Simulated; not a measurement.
# Mg2P2Sr, PBE: a self-consistent calculation at fixed positions

Program: an electronic-structure code (development build), plane waves with its own PAW datasets. The cell is a known structure type with other elements put in, at an estimated volume. It was generated, and needn't be a real material.

## Input

Lengths are in Å, energies in eV and positions fractional. Keys for the starting density, mixing and convergence are left out.

```yaml
crystal:
  lattice:
    - [4.447549, 0.0, 0.0]
    - [-2.223775, 3.851691, 0.0]
    - [0.0, 0.0, 7.409428]
  atoms:
    - { symbol: Mg, position: [0.3333, 0.6667, 0.6286] }
    - { symbol: Mg, position: [0.6667, 0.3333, 0.3714] }
    - { symbol: P, position: [0.3333, 0.6667, 0.2571] }
    - { symbol: P, position: [0.6667, 0.3333, 0.7429] }
    - { symbol: Sr, position: [0.0, 0.0, 0.0] }
kpoints:
  mp_grid: { grid: [5, 5, 3], shift: [0.0, 0.0, 0.0] }
magnetization:
  spin_polarized: false
scf:
  occupations: { method: gaussian, width: 0.0147 }
  lower_state_search: "off"
hamiltonian:
  pseudopotentials: { kind: paw }
  xc: pbe
basis:
  ecutwfc: 420
```

## Result

- Free energy: -8907.9656 eV per cell, -1781.5931 eV per atom (its zero depends on the PAW datasets)
- Energy extrapolated to zero smearing: -8907.9656 eV per cell
- Valence electrons: 40
- k-points at the start of the run: 24
- Spin: not polarised

Electrons near each atom are the smooth valence density's integral over a sphere (radii in Å: Mg 1.40, P 1.39, Sr 1.40). The spheres may overlap, only waves up to 11 Å⁻¹ are summed, and the values aren't ionic charges.

| Atom | Electrons |
|---|---|
| Mg 1 | 8.89 |
| Mg 2 | 8.89 |
| P 3 | 4.46 |
| P 4 | 4.46 |
| Sr 5 | 8.00 |

Long-wave Fourier components of the smooth valence density, as its integral over the cell times exp(-iG·r), in electrons:

| h k l | d, Å | Re | Im |
|---|---|---|---|
| 0 0 1 | 7.409 | -4.65 | 0.00 |
| 1 -1 0 | 3.852 | -4.74 | 0.00 |
| 1 0 0 | 3.852 | -4.73 | 0.00 |
| 0 1 0 | 3.852 | -4.73 | 0.00 |
| 0 0 2 | 3.705 | -0.37 | 0.00 |
| 1 -1 1 | 3.417 | 5.40 | 0.00 |
| 1 -1 -1 | 3.417 | 15.8 | 0.00 |
| 1 0 1 | 3.417 | 15.8 | 0.00 |
| 1 0 -1 | 3.417 | 5.39 | 0.00 |
| 0 1 1 | 3.417 | 5.39 | 0.00 |
| 0 1 -1 | 3.417 | 15.8 | 0.00 |
| 1 -1 2 | 2.670 | 17.0 | 0.00 |
| 1 -1 -2 | 2.670 | -5.81 | 0.00 |
| 1 0 2 | 2.670 | -5.81 | 0.00 |

This state isn't known to be the ground state.
